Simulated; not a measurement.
# Tl2Ag2, PBE: a self-consistent calculation at fixed positions

Program: an electronic-structure code (development build), plane waves with its own PAW datasets. The cell is a known structure type with other elements put in, at an estimated volume. It was generated, and needn't be a real material.

## Input

Lengths are in Å, energies in eV and positions fractional. Keys for the starting density, mixing and convergence are left out.

```yaml
crystal:
  lattice:
    - [2.375525, 4.114528, 0.0]
    - [-2.375525, 4.114528, 0.0]
    - [0.0, 0.0, 7.659201]
  atoms:
    - { symbol: Tl, position: [0.3333, 0.3334, 0.382] }
    - { symbol: Tl, position: [0.6666, 0.6667, 0.882] }
    - { symbol: Ag, position: [0.3333, 0.3334, 0.0] }
    - { symbol: Ag, position: [0.6666, 0.6667, 0.5] }
kpoints:
  mp_grid: { grid: [5, 5, 3], shift: [0.0, 0.0, 0.5] }
magnetization:
  spin_polarized: false
scf:
  occupations: { method: fermi_dirac }
  lower_state_search: "off"
hamiltonian:
  pseudopotentials: { kind: paw }
  xc: pbe
basis:
  ecutwfc: 420
```

## Result

- Free energy: -38067.6620 eV per cell, -9516.9155 eV per atom (its zero depends on the PAW datasets)
- Energy extrapolated to zero smearing: -38067.6209 eV per cell
- Valence electrons: 64
- k-points at the start of the run: 18
- Spin: not polarised

Electrons near each atom are the smooth valence density's integral over a sphere (radii in Å: Tl 1.40, Ag 1.40). The spheres may overlap, only waves up to 11 Å⁻¹ are summed, and the values aren't ionic charges.

| Atom | Electrons |
|---|---|
| Tl 1 | 11.23 |
| Tl 2 | 11.23 |
| Ag 3 | 17.99 |
| Ag 4 | 17.99 |

Long-wave Fourier components of the smooth valence density, as its integral over the cell times exp(-iG·r), in electrons:

| h k l | d, Å | Re | Im |
|---|---|---|---|
| 0 1 0 | 4.114 | -24.1 | 0.01 |
| 1 0 0 | 4.114 | -24.1 | -0.01 |
| 1 1 0 | 4.114 | -24.1 | 0.00 |
| 0 0 2 | 3.830 | 30.7 | 17.0 |
| 1 0 1 | 3.625 | -9.59 | -14.1 |
| 1 0 -1 | 3.625 | 9.60 | -14.1 |
| 0 1 1 | 3.625 | -9.60 | -14.1 |
| 0 1 -1 | 3.625 | 9.59 | -14.1 |
| 1 1 1 | 3.625 | 9.60 | 14.1 |
| 1 1 -1 | 3.625 | -9.60 | 14.1 |
| 1 0 2 | 2.803 | -12.6 | -6.39 |
| 1 0 -2 | 2.803 | -12.6 | 6.37 |
| 0 1 2 | 2.803 | -12.6 | -6.37 |
| 0 1 -2 | 2.803 | -12.6 | 6.39 |

This state isn't known to be the ground state.
